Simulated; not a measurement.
# Zn18O18, PBE +U: a self-consistent calculation at fixed positions

Program: an electronic-structure code (development build), plane waves with its own PAW datasets. The cell is a crystal's, with a point defect. It was generated, and needn't be a real material.

## Input

Lengths are in Å, energies in eV and positions fractional. Keys for the starting density, mixing and convergence are left out.

```yaml
crystal:
  lattice:
    - [9.88255963, 0.0, 0.0]
    - [-4.94127981, 8.55854769, 0.0]
    - [0.0, 0.0, 5.32011127]
  atoms:
    - { symbol: Zn, position: [0.111111111, 0.888888889, 0.0] }
    - { symbol: Zn, position: [0.111111111, 0.222222222, 0.0] }
    - { symbol: Zn, position: [0.122261372, 0.561130686, 0.006071317] }
    - { symbol: Zn, position: [0.444444444, 0.888888889, 0.0] }
    - { symbol: Zn, position: [0.444444444, 0.222222222, 0.0] }
    - { symbol: Zn, position: [0.444444444, 0.555555556, 0.0] }
    - { symbol: Zn, position: [0.777777778, 0.888888889, 0.0] }
    - { symbol: Zn, position: [0.772202647, 0.211071961, 0.006071317] }
    - { symbol: Zn, position: [0.772202647, 0.561130686, 0.006071317] }
    - { symbol: Zn, position: [0.222222222, 0.777777778, 0.5] }
    - { symbol: Zn, position: [0.222222222, 0.111111111, 0.5] }
    - { symbol: Zn, position: [0.222222222, 0.444444444, 0.5] }
    - { symbol: Zn, position: [0.555555556, 0.777777778, 0.5] }
    - { symbol: Zn, position: [0.555555556, 0.111111111, 0.5] }
    - { symbol: Zn, position: [0.555555556, 0.444444444, 0.5] }
    - { symbol: Zn, position: [0.888888889, 0.777777778, 0.5] }
    - { symbol: Zn, position: [0.888888889, 0.111111111, 0.5] }
    - { symbol: Zn, position: [0.888888889, 0.444444444, 0.481062776] }
    - { symbol: O, position: [0.111111111, 0.888888889, 0.379] }
    - { symbol: O, position: [0.111111111, 0.222222222, 0.379] }
    - { symbol: O, position: [0.111111111, 0.555555556, 0.379] }
    - { symbol: O, position: [0.444444444, 0.888888889, 0.379] }
    - { symbol: O, position: [0.444444444, 0.222222222, 0.379] }
    - { symbol: O, position: [0.444444444, 0.555555556, 0.379] }
    - { symbol: O, position: [0.777777778, 0.888888889, 0.379] }
    - { symbol: O, position: [0.777777778, 0.222222222, 0.379] }
    - { symbol: O, position: [0.777777778, 0.555555556, 0.379] }
    - { symbol: O, position: [0.222222222, 0.777777778, 0.879] }
    - { symbol: O, position: [0.222222222, 0.111111111, 0.879] }
    - { symbol: O, position: [0.222222222, 0.444444444, 0.879] }
    - { symbol: O, position: [0.555555556, 0.777777778, 0.879] }
    - { symbol: O, position: [0.555555556, 0.111111111, 0.879] }
    - { symbol: O, position: [0.555555556, 0.444444444, 0.879] }
    - { symbol: O, position: [0.888888889, 0.777777778, 0.879] }
    - { symbol: O, position: [0.888888889, 0.111111111, 0.879] }
    - { symbol: O, position: [0.888888889, 0.444444444, 0.879], spin: 1.0 }
kpoints:
  mp_grid: { grid: [2, 2, 4], shift: [0.0, 0.0, 0.5] }
magnetization:
  spin_polarized: true
scf:
  occupations: { method: fermi_dirac, width: 0.0178 }
hamiltonian:
  pseudopotentials: { kind: paw }
  xc: pbe
  hubbard:
    projectors: all-electron-ortho-atomic
    sites: [{ species: O, l: p, u_eff: 5.45 }]
basis:
  ecutwfc: 420
total_charge: 1
```

## Result

- Free energy: -69942.1093 eV per cell, -1942.8364 eV per atom (its zero depends on the PAW datasets)
- Energy extrapolated to zero smearing: -69942.1048 eV per cell
- Valence electrons: 323
- k-points at the start of the run: 4
- Spin: collinear

Electrons near each atom are the smooth valence density's integral over a sphere (radii in Å: Zn 1.40, O 0.95). The spheres may overlap, only waves up to 11 Å⁻¹ are summed, and the values aren't ionic charges. The spin moments are the program's own, from other spheres that don't overlap.

| Atom | Electrons | Spin moment, μB |
|---|---|---|
| Zn 1 | 11.53 | 0.01 |
| Zn 2 | 11.53 | 0.01 |
| Zn 3 | 11.56 | 0.02 |
| Zn 4 | 11.54 | 0.01 |
| Zn 5 | 11.53 | 0.01 |
| Zn 6 | 11.54 | 0.01 |
| Zn 7 | 11.54 | 0.01 |
| Zn 8 | 11.56 | 0.02 |
| Zn 9 | 11.56 | 0.02 |
| Zn 10 | 11.53 | 0.01 |
| Zn 11 | 11.53 | 0.00 |
| Zn 12 | 11.53 | 0.01 |
| Zn 13 | 11.52 | 0.01 |
| Zn 14 | 11.53 | 0.01 |
| Zn 15 | 11.53 | 0.01 |
| Zn 16 | 11.53 | 0.01 |
| Zn 17 | 11.53 | 0.01 |
| Zn 18 | 11.52 | 0.02 |
| O 19 | 5.74 | 0.01 |
| O 20 | 5.74 | 0.01 |
| O 21 | 5.75 | 0.02 |
| O 22 | 5.74 | 0.01 |
| O 23 | 5.74 | 0.01 |
| O 24 | 5.74 | 0.01 |
| O 25 | 5.74 | 0.01 |
| O 26 | 5.75 | 0.02 |
| O 27 | 5.75 | 0.02 |
| O 28 | 5.75 | 0.02 |
| O 29 | 5.74 | 0.01 |
| O 30 | 5.75 | 0.02 |
| O 31 | 5.75 | 0.01 |
| O 32 | 5.75 | 0.02 |
| O 33 | 5.75 | 0.02 |
| O 34 | 5.75 | 0.02 |
| O 35 | 5.75 | 0.02 |
| O 36 | 5.66 | 0.08 |

Long-wave Fourier components of the smooth valence density, as its integral over the cell times exp(-iG·r), in electrons:

| h k l | d, Å | Re | Im |
|---|---|---|---|
| 0 1 0 | 8.559 | 1.04 | 0.89 |
| 1 0 0 | 8.559 | -1.29 | -0.46 |
| 1 -1 0 | 8.559 | 1.04 | 0.89 |
| 0 0 1 | 5.320 | 0.06 | -2.39 |
| 1 -2 0 | 4.941 | -1.75 | 0.00 |
| 1 1 0 | 4.941 | 0.87 | 1.51 |
| 2 -1 0 | 4.941 | 0.87 | 1.51 |
| 0 1 1 | 4.518 | 0.37 | 2.44 |
| 0 1 -1 | 4.518 | 1.33 | -0.92 |
| 1 0 1 | 4.518 | 0.13 | -1.61 |
| 1 0 -1 | 4.518 | -2.30 | 0.90 |
| 1 -1 1 | 4.518 | 0.37 | 2.44 |
| 1 -1 -1 | 4.518 | 1.33 | -0.92 |
| 0 2 0 | 4.279 | -0.36 | -2.22 |

This state isn't known to be the ground state.
